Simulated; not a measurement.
# Hg2Pr2Cs2Se6, PBE: a self-consistent calculation at fixed positions

Program: an electronic-structure code (development build), plane waves with its own PAW datasets. The cell is strained, with displaced atoms. It was generated, and needn't be a real material.

## Input

Lengths are in Å, energies in eV and positions fractional. Keys for the starting density, mixing and convergence are left out.

```yaml
crystal:
  lattice:
    - [4.454876, -0.009872, 0.063657]
    - [2.245346, -7.923481, 0.038621]
    - [-0.164976, 0.009704, -11.30837]
  atoms:
    - { symbol: Hg, position: [0.452128, 0.100388, 0.751819] }
    - { symbol: Hg, position: [0.497294, 0.884741, 0.263332] }
    - { symbol: Pr, position: [0.964102, 0.033749, 0.001617] }
    - { symbol: Pr, position: [0.02626, 0.991726, 0.495289] }
    - { symbol: Cs, position: [0.724576, 0.520676, 0.742674] }
    - { symbol: Cs, position: [0.264883, 0.489705, 0.271097] }
    - { symbol: Se, position: [0.345379, 0.213462, 0.940859] }
    - { symbol: Se, position: [0.6221, 0.767434, 0.46401] }
    - { symbol: Se, position: [0.581599, 0.784128, 0.036177] }
    - { symbol: Se, position: [0.343285, 0.272534, 0.559994] }
    - { symbol: Se, position: [0.068225, 0.877339, 0.736564] }
    - { symbol: Se, position: [0.951994, 0.132624, 0.256508] }
kpoints:
  mp_grid: { grid: [4, 3, 2], shift: [0.5, 0.5, 0.0] }
magnetization:
  spin_polarized: false
scf:
  occupations: { method: fermi_dirac }
  lower_state_search: "off"
hamiltonian:
  pseudopotentials: { kind: paw }
  xc: pbe
basis:
  ecutwfc: 420
```

## Result

- Free energy: -85664.2878 eV per cell, -7138.6906 eV per atom (its zero depends on the PAW datasets)
- Energy extrapolated to zero smearing: -85663.7565 eV per cell
- Valence electrons: 180
- k-points at the start of the run: 12
- Spin: not polarised

Electrons near each atom are the smooth valence density's integral over a sphere (radii in Å: Hg 1.40, Pr 1.40, Cs 1.40, Se 1.40). The spheres may overlap, only waves up to 11 Å⁻¹ are summed, and the values aren't ionic charges.

| Atom | Electrons |
|---|---|
| Hg 1 | 18.73 |
| Hg 2 | 18.64 |
| Pr 3 | 10.46 |
| Pr 4 | 10.40 |
| Cs 5 | 6.70 |
| Cs 6 | 6.70 |
| Se 7 | 15.34 |
| Se 8 | 15.15 |
| Se 9 | 14.97 |
| Se 10 | 15.02 |
| Se 11 | 15.01 |
| Se 12 | 15.04 |

Long-wave Fourier components of the smooth valence density, as its integral over the cell times exp(-iG·r), in electrons:

| h k l | d, Å | Re | Im |
|---|---|---|---|
| 0 0 1 | 11.305 | -4.77 | 4.02 |
| 0 1 0 | 7.918 | 63.3 | -0.50 |
| 0 1 -1 | 6.491 | -11.7 | -4.82 |
| 0 1 1 | 6.481 | 22.2 | -3.53 |
| 0 0 2 | 5.652 | -8.61 | 3.27 |
| 0 1 -2 | 4.604 | -11.6 | -1.21 |
| 0 1 2 | 4.597 | -10.4 | 6.01 |
| 1 1 0 | 4.292 | -26.8 | -13.3 |
| 1 0 0 | 4.282 | -26.7 | -12.3 |
| 1 1 -1 | 4.051 | 23.7 | 2.66 |
| 1 0 -1 | 4.041 | -17.6 | 2.46 |
| 1 1 1 | 3.975 | -26.9 | -9.68 |
| 1 0 1 | 3.969 | 12.8 | -0.03 |
| 0 2 0 | 3.959 | -18.3 | 3.63 |

This state isn't known to be the ground state.
